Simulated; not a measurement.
# HoAl2Nd2, r2SCAN: a self-consistent calculation at fixed positions

Program: an electronic-structure code (development build), plane waves with its own PAW datasets. The cell is a known structure type with other elements put in, at an estimated volume. It was generated, and needn't be a real material.

## Input

Lengths are in Å, energies in eV and positions fractional. Keys for the starting density, mixing and convergence are left out.

```yaml
crystal:
  lattice:
    - [4.634191, 0.0, 0.0]
    - [-2.317095, 4.013328, 0.0]
    - [0.0, 0.0, 7.414485]
  atoms:
    - { symbol: Ho, position: [0.0, 0.0, 0.0] }
    - { symbol: Al, position: [0.3333, 0.6667, 0.6418] }
    - { symbol: Al, position: [0.6667, 0.3333, 0.3582] }
    - { symbol: Nd, position: [0.3333, 0.6667, 0.2643] }
    - { symbol: Nd, position: [0.6667, 0.3333, 0.7357] }
kpoints:
  mp_grid: { grid: [5, 5, 3], shift: [0.0, 0.0, 0.5] }
magnetization:
  spin_polarized: false
scf:
  occupations: { method: fermi_dirac }
  lower_state_search: standard
hamiltonian:
  pseudopotentials: { kind: paw }
  xc: r2scan
basis:
  ecutwfc: 500
```

## Result

- Free energy: -27091.4092 eV per cell, -5418.2818 eV per atom (its zero depends on the PAW datasets)
- Energy extrapolated to zero smearing: -27090.9113 eV per cell
- Valence electrons: 55
- k-points at the start of the run: 38 (the crystal's symmetry wasn't imposed)
- Spin: not polarised

Electrons near each atom are the smooth valence density's integral over a sphere (radii in Å: Ho 1.40, Al 1.40, Nd 1.40). The spheres may overlap, only waves up to 11 Å⁻¹ are summed, and the values aren't ionic charges.

| Atom | Electrons |
|---|---|
| Ho 1 | 18.91 |
| Al 2 | 2.17 |
| Al 3 | 2.17 |
| Nd 4 | 11.75 |
| Nd 5 | 11.75 |

Long-wave Fourier components of the smooth valence density, as its integral over the cell times exp(-iG·r), in electrons:

| h k l | d, Å | Re | Im |
|---|---|---|---|
| 0 0 1 | 7.415 | 13.9 | 0.00 |
| 0 1 0 | 4.013 | 5.95 | 0.00 |
| 1 0 0 | 4.013 | 5.95 | 0.00 |
| 1 -1 0 | 4.013 | 5.94 | 0.00 |
| 0 0 2 | 3.707 | -1.24 | 0.00 |
| 0 1 1 | 3.530 | 28.3 | 0.00 |
| 0 1 -1 | 3.530 | 3.92 | 0.00 |
| 1 0 1 | 3.530 | 3.92 | 0.00 |
| 1 0 -1 | 3.530 | 28.3 | 0.00 |
| 1 -1 1 | 3.530 | 28.3 | 0.00 |
| 1 -1 -1 | 3.530 | 3.93 | 0.00 |
| 0 1 2 | 2.723 | 16.9 | 0.00 |
| 0 1 -2 | 2.723 | 19.7 | 0.00 |
| 1 0 2 | 2.723 | 19.7 | 0.00 |

This state isn't known to be the ground state.
